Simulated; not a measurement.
# K2P2O6, HSE06: a self-consistent calculation at fixed positions

Program: an electronic-structure code (development build), plane waves with its own PAW datasets. The cell is a known structure type with other elements put in, at an estimated volume. It was generated, and needn't be a real material.

## Input

Lengths are in Å, energies in eV and positions fractional. Keys for the starting density, mixing and convergence are left out.

```yaml
crystal:
  lattice:
    - [2.015499, -4.710448, 0.0]
    - [2.015499, -1.924028, -4.299589]
    - [4.496685, 4.710448, 0.0]
  atoms:
    - { symbol: K, position: [0.712, 0.644, 0.068] }
    - { symbol: K, position: [0.288, 0.356, 0.932] }
    - { symbol: P, position: [0.322, 0.839, 0.483] }
    - { symbol: P, position: [0.678, 0.161, 0.517] }
    - { symbol: O, position: [0.75, 0.77, 0.66] }
    - { symbol: O, position: [0.14, 0.09, 0.66] }
    - { symbol: O, position: [0.43, 0.48, 0.66] }
    - { symbol: O, position: [0.25, 0.23, 0.34] }
    - { symbol: O, position: [0.86, 0.91, 0.34] }
    - { symbol: O, position: [0.57, 0.52, 0.34] }
kpoints:
  mp_grid: { grid: [3, 3, 2], shift: [0, 0, 0] }
magnetization:
  spin_polarized: false
scf:
  occupations: { method: fermi_dirac, width: 0.0511 }
hamiltonian:
  pseudopotentials: { kind: paw }
  xc: hse06
basis:
  ecutwfc: 420
```

## Result

The hybrid ran on the mesh above. Its free energy and density were then corrected to a 5×4×3 mesh, by adding the change that a PBE run showed between the two meshes.

- Free energy: -7989.2986 eV per cell, -798.9299 eV per atom (its zero depends on the PAW datasets)
- Valence electrons: 64
- k-points at the start of the run: 10
- Spin: not polarised

Electrons near each atom are the smooth valence density's integral over a sphere (radii in Å: K 1.40, P 1.39, O 0.95). The spheres may overlap, only waves up to 11 Å⁻¹ are summed, and the values aren't ionic charges.

| Atom | Electrons |
|---|---|
| K 1 | 8.02 |
| K 2 | 8.02 |
| P 3 | 5.43 |
| P 4 | 5.43 |
| O 5 | 5.65 |
| O 6 | 5.65 |
| O 7 | 5.65 |
| O 8 | 5.65 |
| O 9 | 5.65 |
| O 10 | 5.65 |

Long-wave Fourier components of the smooth valence density, as the integral over the cell of the density times exp(-iG·r), in electrons:

| h k l | d, Å | Re | Im |
|---|---|---|---|
| 0 0 1 | 5.802 | -11.6 | 0.00 |
| 0 1 0 | 4.300 | -5.67 | 0.00 |
| 1 0 -1 | 4.300 | -5.67 | 0.00 |
| 1 1 0 | 4.300 | -5.67 | 0.00 |
| 0 1 1 | 3.953 | -7.76 | 0.00 |
| 1 1 -1 | 3.953 | -7.76 | 0.00 |
| 1 0 0 | 3.953 | -7.76 | 0.00 |
| 0 1 -1 | 3.107 | -8.41 | 0.00 |
| 1 0 -2 | 3.107 | -8.41 | 0.00 |
| 1 1 1 | 3.107 | -8.41 | 0.00 |
| 0 0 2 | 2.901 | -2.21 | 0.00 |
| 0 1 2 | 2.739 | 4.92 | 0.00 |
| 1 1 -2 | 2.739 | 4.92 | 0.00 |
| 1 0 1 | 2.739 | 4.92 | 0.00 |

This state isn't known to be the ground state.
